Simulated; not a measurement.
# H2Br2, r2SCAN: a self-consistent calculation at fixed positions

Program: an electronic-structure code (development build), plane waves with its own PAW datasets. The cell is strained, with displaced atoms. It was generated, and needn't be a real material.

## Input

Lengths are in Å, energies in eV and positions fractional. Keys for the starting density, mixing and convergence are left out.

```yaml
crystal:
  lattice:
    - [-2.766123, 0.025234, 2.798498]
    - [2.954307, -0.083019, 2.986683]
    - [-0.108252, 5.624219, -0.057785]
  atoms:
    - { symbol: H, position: [0.980265, 0.983437, 0.026606] }
    - { symbol: H, position: [0.519983, 0.51775, 0.516382] }
    - { symbol: Br, position: [0.970067, 0.987511, 0.517062] }
    - { symbol: Br, position: [0.47745, 0.504403, 0.005697] }
kpoints:
  mp_grid: { grid: [5, 4, 3], shift: [0.5, 0.5, 0.0] }
magnetization:
  spin_polarized: false
scf:
  occupations: { method: fermi_dirac }
  lower_state_search: "off"
hamiltonian:
  pseudopotentials: { kind: paw }
  xc: r2scan
basis:
  ecutwfc: 500
```

## Result

- Free energy: -5612.6428 eV per cell, -1403.1607 eV per atom (its zero depends on the PAW datasets)
- Energy extrapolated to zero smearing: -5612.6223 eV per cell
- Valence electrons: 16
- k-points at the start of the run: 30
- Spin: not polarised

Electrons near each atom are the smooth valence density's integral over a sphere (radii in Å: H 0.66, Br 1.40). The spheres may overlap, only waves up to 11 Å⁻¹ are summed, and the values aren't ionic charges.

| Atom | Electrons |
|---|---|
| H 1 | 0.32 |
| H 2 | 0.32 |
| Br 3 | 5.80 |
| Br 4 | 5.80 |

Long-wave Fourier components of the smooth valence density, as its integral over the cell times exp(-iG·r), in electrons:

| h k l | d, Å | Re | Im |
|---|---|---|---|
| 0 0 1 | 5.620 | 0.03 | 0.34 |
| 0 1 0 | 4.198 | -0.01 | 0.63 |
| 1 0 0 | 3.934 | -0.04 | 0.36 |
| 0 1 -1 | 3.431 | -5.91 | -0.53 |
| 0 1 1 | 3.300 | -5.60 | 0.15 |
| 1 0 1 | 3.243 | -5.40 | -0.77 |
| 1 0 -1 | 3.204 | -5.14 | -1.35 |
| 1 1 0 | 2.888 | 5.85 | 0.95 |
| 1 -1 0 | 2.854 | 5.79 | 0.68 |
| 0 0 2 | 2.810 | 5.57 | -0.92 |
| 1 1 -1 | 2.588 | 0.08 | -0.23 |
| 1 -1 1 | 2.584 | -0.01 | 0.25 |
| 1 1 1 | 2.549 | 0.03 | 0.01 |
| 0 1 -2 | 2.381 | -0.10 | 0.52 |

This state isn't known to be the ground state.
